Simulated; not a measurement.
# TmCu5, r2SCAN: a self-consistent calculation at fixed positions

Program: an electronic-structure code (development build), plane waves with its own PAW datasets. The cell matches entry 1524138 of the Crystallography Open Database, at 1.009 times its volume per atom.

## Input

Lengths are in Å, energies in eV and positions fractional. Keys for the starting density, mixing and convergence are left out.

```yaml
crystal:
  lattice:
    - [0.0, 3.35536506, 3.35536506]
    - [3.35536506, 0.0, 3.35536506]
    - [3.35536506, 3.35536506, 0.0]
  atoms:
    - { symbol: Tm, position: [0.0, 0.0, 0.0], spin: 2.0 }
    - { symbol: Cu, position: [0.625, 0.625, 0.625], spin: 1.0 }
    - { symbol: Cu, position: [0.125, 0.625, 0.625], spin: 1.0 }
    - { symbol: Cu, position: [0.625, 0.625, 0.125], spin: 1.0 }
    - { symbol: Cu, position: [0.625, 0.125, 0.625], spin: 1.0 }
    - { symbol: Cu, position: [0.25, 0.25, 0.25], spin: 1.0 }
kpoints:
  mp_grid: { grid: [5, 5, 5], shift: [0.0, 0.0, 0.0] }
magnetization:
  spin_polarized: true
scf:
  occupations: { method: fermi_dirac }
hamiltonian:
  pseudopotentials: { kind: paw }
  xc: r2scan
basis:
  ecutwfc: 500
```

## Result

- Free energy: -46079.5399 eV per cell, -7679.9233 eV per atom (its zero depends on the PAW datasets)
- Energy extrapolated to zero smearing: -46079.4440 eV per cell
- Valence electrons: 118
- k-points at the start of the run: 63 (the crystal's symmetry wasn't imposed)
- Spin: collinear
- Total spin moment of the cell: about 1.6 μB

Electrons near each atom are the smooth valence density's integral over a sphere (radii in Å: Tm 1.40, Cu 1.40). The spheres may overlap, only waves up to 11 Å⁻¹ are summed, and the values aren't ionic charges. The spin moments are the program's own, from other spheres that don't overlap.

| Atom | Electrons | Spin moment, μB |
|---|---|---|
| Tm 1 | 21.01 | 1.73 |
| Cu 2 | 18.92 | -0.01 |
| Cu 3 | 18.91 | -0.01 |
| Cu 4 | 18.91 | -0.01 |
| Cu 5 | 18.92 | -0.01 |
| Cu 6 | 18.53 | -0.01 |

Long-wave Fourier components of the smooth valence density, as its integral over the cell times exp(-iG·r), in electrons:

| h k l | d, Å | Re | Im |
|---|---|---|---|
| 0 0 1 | 3.874 | -4.88 | 6.65 |
| 0 1 0 | 3.874 | -4.88 | 6.65 |
| 1 0 0 | 3.874 | -4.88 | 6.65 |
| 1 1 1 | 3.874 | -4.88 | -6.65 |
| 0 1 1 | 3.355 | 1.35 | 0.00 |
| 1 0 1 | 3.355 | 1.35 | 0.00 |
| 1 1 0 | 3.355 | 1.35 | 0.00 |
| 0 1 -1 | 2.373 | 26.2 | 0.00 |
| 1 0 -1 | 2.373 | 26.2 | 0.00 |
| 1 1 2 | 2.373 | 26.2 | 0.00 |
| 1 2 1 | 2.373 | 26.2 | 0.00 |
| 1 -1 0 | 2.373 | 26.2 | 0.00 |
| 2 1 1 | 2.373 | 26.2 | 0.00 |
| 0 1 2 | 2.023 | 27.8 | 27.6 |

This state isn't known to be the ground state. An open f shell has many self-consistent states, and a run often ends in a higher one.
